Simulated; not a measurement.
# Ni4Th2, a composed functional: a self-consistent calculation at fixed positions

Program: an electronic-structure code (development build), plane waves with its own PAW datasets. The cell is a known structure type with other elements put in, at an estimated volume. It was generated, and needn't be a real material.

## Input

Lengths are in Å, energies in eV and positions fractional. Keys for the starting density, mixing and convergence are left out.

```yaml
crystal:
  lattice:
    - [3.624309, 0.0, 0.0]
    - [0.0, 3.624309, 0.0]
    - [0.0, 0.0, 7.63661]
  atoms:
    - { symbol: Ni, position: [0.0, 0.0, 0.0] }
    - { symbol: Ni, position: [0.5, 0.5, 0.0] }
    - { symbol: Th, position: [0.0, 0.5, 0.275] }
    - { symbol: Th, position: [0.5, 0.0, 0.725] }
    - { symbol: Ni, position: [0.0, 0.5, 0.637] }
    - { symbol: Ni, position: [0.5, 0.0, 0.363] }
kpoints:
  mp_grid: { grid: [5, 5, 3], shift: [0.0, 0.0, 0.0] }
magnetization:
  spin_polarized: false
scf:
  occupations: { method: fermi_dirac }
  lower_state_search: "off"
hamiltonian:
  pseudopotentials: { kind: paw }
  xc: { exchange: r2scan, correlation: pbesol }
basis:
  ecutwfc: 500
```

## Result

- Free energy: -49918.7838 eV per cell, -8319.7973 eV per atom (its zero depends on the PAW datasets)
- Energy extrapolated to zero smearing: -49918.7320 eV per cell
- Valence electrons: 96
- k-points at the start of the run: 12
- Spin: not polarised

Electrons near each atom are the smooth valence density's integral over a sphere (radii in Å: Ni 1.38, Th 1.40). The spheres may overlap, only waves up to 11 Å⁻¹ are summed, and the values aren't ionic charges.

| Atom | Electrons |
|---|---|
| Ni 1 | 17.86 |
| Ni 2 | 17.86 |
| Th 3 | 8.91 |
| Th 4 | 8.91 |
| Ni 5 | 18.03 |
| Ni 6 | 18.03 |

Long-wave Fourier components of the smooth valence density, as the integral over the cell of the density times exp(-iG·r), in electrons:

| h k l | d, Å | Re | Im |
|---|---|---|---|
| 0 0 1 | 7.637 | 8.88 | 0.00 |
| 0 0 2 | 3.818 | 14.7 | 0.00 |
| 0 1 1 | 3.274 | 0.00 | -12.6 |
| 0 1 -1 | 3.274 | 0.00 | 12.6 |
| 1 0 1 | 3.274 | 0.00 | 12.6 |
| 1 0 -1 | 3.274 | 0.00 | -12.6 |
| 0 1 2 | 2.629 | 0.00 | 23.5 |
| 0 1 -2 | 2.629 | 0.00 | -23.5 |
| 1 0 2 | 2.629 | 0.00 | -23.5 |
| 1 0 -2 | 2.629 | 0.00 | 23.5 |
| 1 1 0 | 2.563 | -5.40 | 0.00 |
| 1 -1 0 | 2.563 | -5.40 | 0.00 |
| 0 0 3 | 2.546 | 48.5 | 0.00 |
| 1 1 1 | 2.430 | 40.8 | 0.00 |

This state isn't known to be the ground state. Spin polarisation was switched off, and a magnetic state may lie much lower.
